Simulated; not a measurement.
# Nb2S2C, PBE0: a self-consistent calculation at fixed positions

Program: an electronic-structure code (development build), plane waves with its own PAW datasets. The cell matches entry 1532142 of the Crystallography Open Database, at 1.032 times its volume per atom.

## Input

Lengths are in Å, energies in eV and positions fractional. Keys for the starting density, mixing and convergence are left out.

```yaml
crystal:
  lattice:
    - [3.303498, 0.0, 0.0]
    - [-1.651749, 2.860916, 0.0]
    - [0.0, 0.0, 8.637196]
  atoms:
    - { symbol: Nb, position: [0.3333, 0.6667, 0.141], spin: 1.0 }
    - { symbol: Nb, position: [0.6667, 0.3333, 0.859], spin: 1.0 }
    - { symbol: S, position: [0.3333, 0.6667, 0.667] }
    - { symbol: S, position: [0.6667, 0.3333, 0.333] }
    - { symbol: C, position: [0.0, 0.0, 0.0] }
kpoints:
  mp_grid: { grid: [4, 4, 1], shift: [0, 0, 0] }
magnetization:
  spin_polarized: true
scf:
  occupations: { method: fermi_dirac }
hamiltonian:
  pseudopotentials: { kind: paw }
  xc: pbe0
basis:
  ecutwfc: 420
```

## Result

The hybrid ran on the mesh above. Its free energy and density were then corrected to a 6×6×2 mesh, by adding the change that a PBE run showed between the two meshes.

- Free energy: -11169.1267 eV per cell, -2233.8253 eV per atom (its zero depends on the PAW datasets)
- Valence electrons: 42
- k-points at the start of the run: 7
- Spin: collinear
- Total spin moment of the cell: about -0.2 μB

Electrons near each atom are the smooth valence density's integral over a sphere (radii in Å: Nb 1.40, S 1.32, C 1.06). The spheres may overlap, only waves up to 11 Å⁻¹ are summed, and the values aren't ionic charges. The spin moments are the program's own, from other spheres that don't overlap.

| Atom | Electrons | Spin moment, μB |
|---|---|---|
| Nb 1 | 11.42 | -0.06 |
| Nb 2 | 11.42 | -0.06 |
| S 3 | 5.38 | -0.02 |
| S 4 | 5.38 | -0.02 |
| C 5 | 3.93 | 0.01 |

Long-wave Fourier components of the smooth valence density, as its integral over the cell times exp(-iG·r), in electrons:

| h k l | d, Å | Re | Im |
|---|---|---|---|
| 0 0 1 | 8.637 | 13.2 | 0.00 |
| 0 0 2 | 4.319 | -4.57 | 0.00 |
| 0 0 3 | 2.879 | -4.10 | 0.00 |
| 0 1 0 | 2.861 | -6.48 | 0.00 |
| 1 0 0 | 2.861 | -6.48 | 0.00 |
| 1 -1 0 | 2.861 | -6.49 | 0.00 |
| 1 0 1 | 2.716 | -5.28 | 0.00 |
| 1 0 -1 | 2.716 | 4.11 | 0.00 |
| 0 1 1 | 2.716 | 4.11 | 0.00 |
| 0 1 -1 | 2.716 | -5.28 | 0.00 |
| 1 -1 1 | 2.716 | 4.10 | 0.00 |
| 1 -1 -1 | 2.716 | -5.29 | 0.00 |
| 0 1 2 | 2.385 | 14.2 | 0.00 |
| 0 1 -2 | 2.385 | -7.16 | 0.00 |

This state isn't known to be the ground state.
